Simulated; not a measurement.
# Er4As3Te4, a composed functional: a self-consistent calculation at fixed positions

Program: an electronic-structure code (development build), plane waves with its own PAW datasets. The cell is a crystal's, with a point defect. It was generated, and needn't be a real material.

## Input

Lengths are in Å, energies in eV and positions fractional. Keys for the starting density, mixing and convergence are left out.

```yaml
crystal:
  lattice:
    - [7.296158, -0.032927, 0.070179]
    - [-0.017719, 3.908129, 0.036015]
    - [0.091922, 0.087661, 9.944086]
  atoms:
    - { symbol: Er, position: [0.235271, 0.265049, 0.344144] }
    - { symbol: Er, position: [0.273489, 0.740477, 0.8412] }
    - { symbol: Er, position: [0.724485, 0.257846, 0.159498] }
    - { symbol: Er, position: [0.769348, 0.743487, 0.663825] }
    - { symbol: As, position: [0.102771, 0.249655, 0.042761] }
    - { symbol: As, position: [0.393913, 0.747999, 0.543082] }
    - { symbol: As, position: [0.592031, 0.259956, 0.454098] }
    - { symbol: Te, position: [0.082478, 0.264956, 0.646808] }
    - { symbol: Te, position: [0.410001, 0.749712, 0.143142] }
    - { symbol: Te, position: [0.593529, 0.23067, 0.849761] }
    - { symbol: Te, position: [0.911512, 0.761159, 0.347656] }
kpoints:
  mp_grid: { grid: [3, 5, 2], shift: [0.5, 0.5, 0.5] }
magnetization:
  spin_polarized: false
scf:
  occupations: { method: fermi_dirac }
  lower_state_search: "off"
hamiltonian:
  pseudopotentials: { kind: paw }
  xc: { exchange: { b88: 0.16, rpbe: 0.84 }, correlation: lyp }
basis:
  ecutwfc: 420
```

## Result

- Free energy: -90909.6724 eV per cell, -8264.5157 eV per atom (its zero depends on the PAW datasets)
- Energy extrapolated to zero smearing: -90908.5718 eV per cell
- Valence electrons: 197
- k-points at the start of the run: 15
- Spin: not polarised

Electrons near each atom are the smooth valence density's integral over a sphere (radii in Å: Er 1.40, As 1.40, Te 1.40). The spheres may overlap, only waves up to 11 Å⁻¹ are summed, and the values aren't ionic charges.

| Atom | Electrons |
|---|---|
| Er 1 | 20.08 |
| Er 2 | 20.03 |
| Er 3 | 20.04 |
| Er 4 | 20.06 |
| As 5 | 13.90 |
| As 6 | 14.11 |
| As 7 | 14.11 |
| Te 8 | 14.31 |
| Te 9 | 14.27 |
| Te 10 | 14.33 |
| Te 11 | 14.28 |

Long-wave Fourier components of the smooth valence density, as its integral over the cell times exp(-iG·r), in electrons:

| h k l | d, Å | Re | Im |
|---|---|---|---|
| 0 0 1 | 9.941 | -13.2 | -3.44 |
| 1 0 0 | 7.295 | -12.7 | -8.73 |
| 1 0 1 | 5.935 | -0.86 | -8.24 |
| 1 0 -1 | 5.829 | -3.32 | -4.22 |
| 0 0 2 | 4.971 | -13.2 | -5.80 |
| 1 0 2 | 4.145 | 18.5 | -15.7 |
| 1 0 -2 | 4.072 | -35.1 | -3.98 |
| 0 1 0 | 3.908 | -3.87 | -11.7 |
| 0 1 1 | 3.659 | -26.7 | -9.25 |
| 2 0 0 | 3.647 | -32.9 | -9.56 |
| 0 1 -1 | 3.614 | 30.7 | -9.93 |
| 1 -1 0 | 3.458 | -7.37 | 10.3 |
| 2 0 1 | 3.446 | 4.06 | -12.7 |
| 1 1 0 | 3.431 | 6.27 | -5.62 |

This state isn't known to be the ground state.
